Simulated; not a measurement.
# Zr4P8O, r2SCAN: a self-consistent calculation at fixed positions

Program: an electronic-structure code (development build), plane waves with its own PAW datasets. The cell is a crystal's, with a point defect. It was generated, and needn't be a real material.

## Input

Lengths are in Å, energies in eV and positions fractional. Keys for the starting density, mixing and convergence are left out.

```yaml
crystal:
  lattice:
    - [8.840667, 0.011872, -0.025732]
    - [0.008945, 6.71764, 0.024995]
    - [-0.010516, 0.013558, 3.614043]
  atoms:
    - { symbol: Zr, position: [0.848848, 0.221312, 0.256713] }
    - { symbol: Zr, position: [0.175465, 0.788699, 0.761817] }
    - { symbol: Zr, position: [0.332715, 0.270006, 0.781078] }
    - { symbol: Zr, position: [0.652172, 0.728503, 0.236085] }
    - { symbol: P, position: [0.143337, 0.100099, 0.24257] }
    - { symbol: P, position: [0.857912, 0.919568, 0.763293] }
    - { symbol: P, position: [0.650309, 0.398524, 0.71694] }
    - { symbol: P, position: [0.362672, 0.586663, 0.259675] }
    - { symbol: P, position: [0.559324, 0.120834, 0.24373] }
    - { symbol: P, position: [0.449942, 0.891795, 0.740032] }
    - { symbol: P, position: [0.049936, 0.381546, 0.73695] }
    - { symbol: P, position: [0.953914, 0.592056, 0.24966] }
    - { symbol: O, position: [0.333405, 0.874703, 0.235348] }
kpoints:
  mp_grid: { grid: [2, 3, 5], shift: [0.0, 0.0, 0.5] }
magnetization:
  spin_polarized: false
scf:
  occupations: { method: cold, width: 0.0324 }
  lower_state_search: "off"
hamiltonian:
  pseudopotentials: { kind: paw }
  xc: r2scan
total_charge: 1
basis:
  ecutwfc: 500
```

## Result

- Free energy: -23440.9766 eV per cell, -1803.1520 eV per atom (its zero depends on the PAW datasets)
- Energy extrapolated to zero smearing: -23440.9767 eV per cell
- Valence electrons: 93
- k-points at the start of the run: 16
- Spin: not polarised

Electrons near each atom are the smooth valence density's integral over a sphere (radii in Å: Zr 1.40, P 1.39, O 0.95). The spheres may overlap, only waves up to 11 Å⁻¹ are summed, and the values aren't ionic charges.

| Atom | Electrons |
|---|---|
| Zr 1 | 10.06 |
| Zr 2 | 9.98 |
| Zr 3 | 9.98 |
| Zr 4 | 9.90 |
| P 5 | 4.62 |
| P 6 | 4.45 |
| P 7 | 4.46 |
| P 8 | 4.70 |
| P 9 | 4.53 |
| P 10 | 4.86 |
| P 11 | 4.64 |
| P 12 | 4.49 |
| O 13 | 5.72 |

Long-wave Fourier components of the smooth valence density, as its integral over the cell times exp(-iG·r), in electrons:

| h k l | d, Å | Re | Im |
|---|---|---|---|
| 1 0 0 | 8.841 | -3.13 | -5.99 |
| 0 1 0 | 6.718 | 5.44 | 2.26 |
| 1 1 0 | 5.356 | 2.13 | -8.10 |
| 1 -1 0 | 5.342 | -5.21 | 0.63 |
| 2 0 0 | 4.420 | -10.2 | 4.75 |
| 2 1 0 | 3.697 | 10.4 | 0.67 |
| 2 -1 0 | 3.688 | -15.8 | 4.93 |
| 0 0 1 | 3.614 | 2.10 | -4.83 |
| 0 2 0 | 3.359 | -19.6 | 5.32 |
| 1 0 -1 | 3.352 | -15.0 | -3.82 |
| 1 0 1 | 3.338 | 13.5 | 0.26 |
| 0 1 1 | 3.193 | 3.93 | -1.61 |
| 0 1 -1 | 3.173 | -2.16 | 2.67 |
| 1 2 0 | 3.143 | 8.62 | -1.24 |

This state isn't known to be the ground state.
